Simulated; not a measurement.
# Y7Sb6, r2SCAN: a self-consistent calculation at fixed positions

Program: an electronic-structure code (development build), plane waves with its own PAW datasets. The cell is a crystal's, with a point defect. It was generated, and needn't be a real material.

## Input

Lengths are in Å, energies in eV and positions fractional. Keys for the starting density, mixing and convergence are left out.

```yaml
crystal:
  lattice:
    - [-4.61902, 4.676586, 4.646134]
    - [4.56776, -4.763107, 4.681394]
    - [4.551442, 4.695529, -4.732655]
  atoms:
    - { symbol: "Y", position: [0.150852, 0.151362, 0.167563] }
    - { symbol: "Y", position: [0.816579, 0.515148, 0.986796] }
    - { symbol: "Y", position: [0.499488, 0.981116, 0.362126] }
    - { symbol: "Y", position: [0.019766, 0.836557, 0.49028] }
    - { symbol: "Y", position: [0.667424, 0.655819, 0.677337] }
    - { symbol: "Y", position: [0.984414, 0.353177, 0.505118] }
    - { symbol: "Y", position: [0.48851, 0.949422, 0.796784] }
    - { symbol: Sb, position: [0.228997, 0.618692, 0.35334] }
    - { symbol: Sb, position: [0.382186, 0.220982, 0.616295] }
    - { symbol: Sb, position: [0.774534, 0.869688, 0.148353] }
    - { symbol: Sb, position: [0.14402, 0.766518, 0.898346] }
    - { symbol: Sb, position: [0.609996, 0.366341, 0.22081] }
    - { symbol: Sb, position: [0.870772, 0.07642, 0.696619] }
kpoints:
  mp_grid: { grid: [3, 3, 3], shift: [0.0, 0.0, 0.0] }
magnetization:
  spin_polarized: false
scf:
  occupations: { method: fermi_dirac }
  lower_state_search: "off"
hamiltonian:
  pseudopotentials: { kind: paw }
  xc: r2scan
basis:
  ecutwfc: 500
```

## Result

- Free energy: -66025.8130 eV per cell, -5078.9087 eV per atom (its zero depends on the PAW datasets)
- Energy extrapolated to zero smearing: -66025.6439 eV per cell
- Valence electrons: 167
- k-points at the start of the run: 14
- Spin: not polarised

Electrons near each atom are the smooth valence density's integral over a sphere (radii in Å: Y 1.40, Sb 1.40). The spheres may overlap, only waves up to 11 Å⁻¹ are summed, and the values aren't ionic charges.

| Atom | Electrons |
|---|---|
| Y 1 | 8.77 |
| Y 2 | 8.89 |
| Y 3 | 8.87 |
| Y 4 | 8.93 |
| Y 5 | 8.84 |
| Y 6 | 8.75 |
| Y 7 | 8.85 |
| Sb 8 | 13.33 |
| Sb 9 | 13.32 |
| Sb 10 | 13.32 |
| Sb 11 | 13.27 |
| Sb 12 | 13.17 |
| Sb 13 | 13.30 |

Long-wave Fourier components of the smooth valence density, as its integral over the cell times exp(-iG·r), in electrons:

| h k l | d, Å | Re | Im |
|---|---|---|---|
| 0 1 -1 | 6.672 | 0.90 | 0.53 |
| 1 -1 0 | 6.583 | -2.55 | -12.7 |
| 1 0 -1 | 6.557 | 4.83 | 9.91 |
| 1 0 0 | 6.549 | 5.43 | 6.54 |
| 0 0 1 | 6.487 | -13.0 | -2.45 |
| 0 1 0 | 6.483 | 13.9 | 8.29 |
| 1 -1 1 | 4.685 | 1.83 | -11.8 |
| 1 1 -1 | 4.663 | -4.08 | -4.87 |
| 1 -1 -1 | 4.559 | 1.85 | -10.5 |
| 1 -2 1 | 3.840 | -3.88 | -9.75 |
| 1 1 -2 | 3.824 | -4.80 | -17.4 |
| 0 1 -2 | 3.816 | 16.1 | 17.2 |
| 0 2 -1 | 3.814 | -13.0 | 14.1 |
| 2 -1 0 | 3.808 | -2.72 | 32.9 |

This state isn't known to be the ground state.
